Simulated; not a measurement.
# Hf2Si2Se2YTl, PBE: a self-consistent calculation at fixed positions

Program: an electronic-structure code (development build), plane waves with its own PAW datasets. The cell is a stack of two films. It was generated, and needn't be a real material.

## Input

Lengths are in Å, energies in eV and positions fractional. Keys for the starting density, mixing and convergence are left out.

```yaml
crystal:
  lattice:
    - [3.637986, -0.023219, 0.007305]
    - [0.023219, -3.641623, -0.003792]
    - [0.024778, 0.012862, 12.425931]
  atoms:
    - { symbol: Hf, position: [0.470531, 0.350844, 0.46664] }
    - { symbol: Hf, position: [0.952053, 0.802018, 0.164149] }
    - { symbol: Si, position: [0.985906, 0.295087, 0.307006] }
    - { symbol: Si, position: [0.482891, 0.83551, 0.32788] }
    - { symbol: Se, position: [0.491602, 0.322542, 0.08957] }
    - { symbol: Se, position: [0.004404, 0.757504, 0.563979] }
    - { symbol: "Y", position: [0.028053, 0.039509, 0.867358] }
    - { symbol: Tl, position: [0.545321, 0.54003, 0.708091] }
kpoints:
  mp_grid: { grid: [5, 5, 2], shift: [0.5, 0.5, 0.0] }
magnetization:
  spin_polarized: false
scf:
  occupations: { method: methfessel_paxton, width: 0.0189 }
  lower_state_search: "off"
hamiltonian:
  pseudopotentials: { kind: paw }
  xc: pbe
basis:
  ecutwfc: 420
```

## Result

- Free energy: -58948.4320 eV per cell, -7368.5540 eV per atom (its zero depends on the PAW datasets)
- Energy extrapolated to zero smearing: -58948.4318 eV per cell
- Valence electrons: 116
- k-points at the start of the run: 26
- Spin: not polarised

Electrons near each atom are the smooth valence density's integral over a sphere (radii in Å: Hf 1.40, Si 1.40, Se 1.40, Y 1.40, Tl 1.40). The spheres may overlap, only waves up to 11 Å⁻¹ are summed, and the values aren't ionic charges.

| Atom | Electrons |
|---|---|
| Hf 1 | 24.30 |
| Hf 2 | 24.26 |
| Si 3 | 3.84 |
| Si 4 | 3.83 |
| Se 5 | 15.19 |
| Se 6 | 15.27 |
| Y 7 | 8.81 |
| Tl 8 | 11.48 |

Long-wave Fourier components of the smooth valence density, as its integral over the cell times exp(-iG·r), in electrons:

| h k l | d, Å | Re | Im |
|---|---|---|---|
| 0 0 1 | 12.426 | -12.2 | -16.2 |
| 0 0 2 | 6.213 | 12.1 | -26.6 |
| 0 0 3 | 4.142 | -38.7 | -14.9 |
| 0 1 0 | 3.641 | -11.6 | 4.29 |
| 1 0 0 | 3.638 | -2.34 | 2.42 |
| 0 1 -1 | 3.496 | 14.0 | 6.03 |
| 1 0 1 | 3.495 | 15.4 | 1.06 |
| 0 1 1 | 3.492 | 15.9 | -0.65 |
| 1 0 -1 | 3.487 | 10.3 | 8.69 |
| 1 0 2 | 3.145 | -8.75 | -19.4 |
| 0 1 -2 | 3.144 | -30.7 | -22.7 |
| 0 1 2 | 3.139 | 13.1 | -15.2 |
| 1 0 -2 | 3.134 | -23.3 | 3.94 |
| 0 0 4 | 3.107 | -7.43 | 11.1 |

This state isn't known to be the ground state.
